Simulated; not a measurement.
# Ni3Hf3Si3, RPBE: a self-consistent calculation at fixed positions

Program: an electronic-structure code (development build), plane waves with its own PAW datasets. The cell is a known structure type with other elements put in, at an estimated volume. It was generated, and needn't be a real material.

## Input

Lengths are in Å, energies in eV and positions fractional. Keys for the starting density, mixing and convergence are left out.

```yaml
crystal:
  lattice:
    - [3.343946, 5.791885, 0.0]
    - [-3.343946, 5.791885, 0.0]
    - [0.0, 0.0, 3.673948]
  atoms:
    - { symbol: Ni, position: [0.248, 0.752, 0.0] }
    - { symbol: Ni, position: [0.752, 0.0, 0.0] }
    - { symbol: Ni, position: [0.0, 0.248, 0.0] }
    - { symbol: Hf, position: [0.58, 0.42, 0.5] }
    - { symbol: Hf, position: [0.42, 0.0, 0.5] }
    - { symbol: Hf, position: [0.0, 0.58, 0.5] }
    - { symbol: Si, position: [0.0, 0.0, 0.5] }
    - { symbol: Si, position: [0.3333, 0.3334, 0.0] }
    - { symbol: Si, position: [0.6667, 0.6666, 0.0] }
kpoints:
  mp_grid: { grid: [3, 3, 5], shift: [0.0, 0.0, 0.5] }
magnetization:
  spin_polarized: false
scf:
  occupations: { method: fermi_dirac }
  lower_state_search: "off"
hamiltonian:
  pseudopotentials: { kind: paw }
  xc: rpbe
basis:
  ecutwfc: 420
```

## Result

- Free energy: -66659.1021 eV per cell, -7406.5669 eV per atom (its zero depends on the PAW datasets)
- Energy extrapolated to zero smearing: -66659.0293 eV per cell
- Valence electrons: 144
- k-points at the start of the run: 12
- Spin: not polarised

Electrons near each atom are the smooth valence density's integral over a sphere (radii in Å: Ni 1.38, Hf 1.40, Si 1.40). The spheres may overlap, only waves up to 11 Å⁻¹ are summed, and the values aren't ionic charges.

| Atom | Electrons |
|---|---|
| Ni 1 | 17.70 |
| Ni 2 | 17.70 |
| Ni 3 | 17.70 |
| Hf 4 | 24.00 |
| Hf 5 | 24.00 |
| Hf 6 | 24.00 |
| Si 7 | 3.58 |
| Si 8 | 3.73 |
| Si 9 | 3.73 |

Long-wave Fourier components of the smooth valence density, as the integral over the cell of the density times exp(-iG·r), in electrons:

| h k l | d, Å | Re | Im |
|---|---|---|---|
| 1 1 0 | 5.792 | -0.28 | 0.00 |
| 1 0 0 | 5.792 | -0.28 | 0.00 |
| 0 1 0 | 5.792 | -0.29 | 0.00 |
| 0 0 1 | 3.674 | -12.3 | 0.00 |
| 2 1 0 | 3.344 | -32.2 | 5.29 |
| 1 2 0 | 3.344 | -32.2 | -5.29 |
| 1 -1 0 | 3.344 | -32.2 | -5.29 |
| 1 1 1 | 3.102 | 25.1 | 0.00 |
| 1 1 -1 | 3.102 | 25.1 | 0.00 |
| 1 0 1 | 3.102 | 25.1 | 0.00 |
| 1 0 -1 | 3.102 | 25.1 | 0.00 |
| 0 1 1 | 3.102 | 25.1 | 0.00 |
| 0 1 -1 | 3.102 | 25.1 | 0.00 |
| 2 2 0 | 2.896 | 21.6 | 0.00 |

This state isn't known to be the ground state. Spin polarisation was switched off, and a magnetic state may lie much lower.
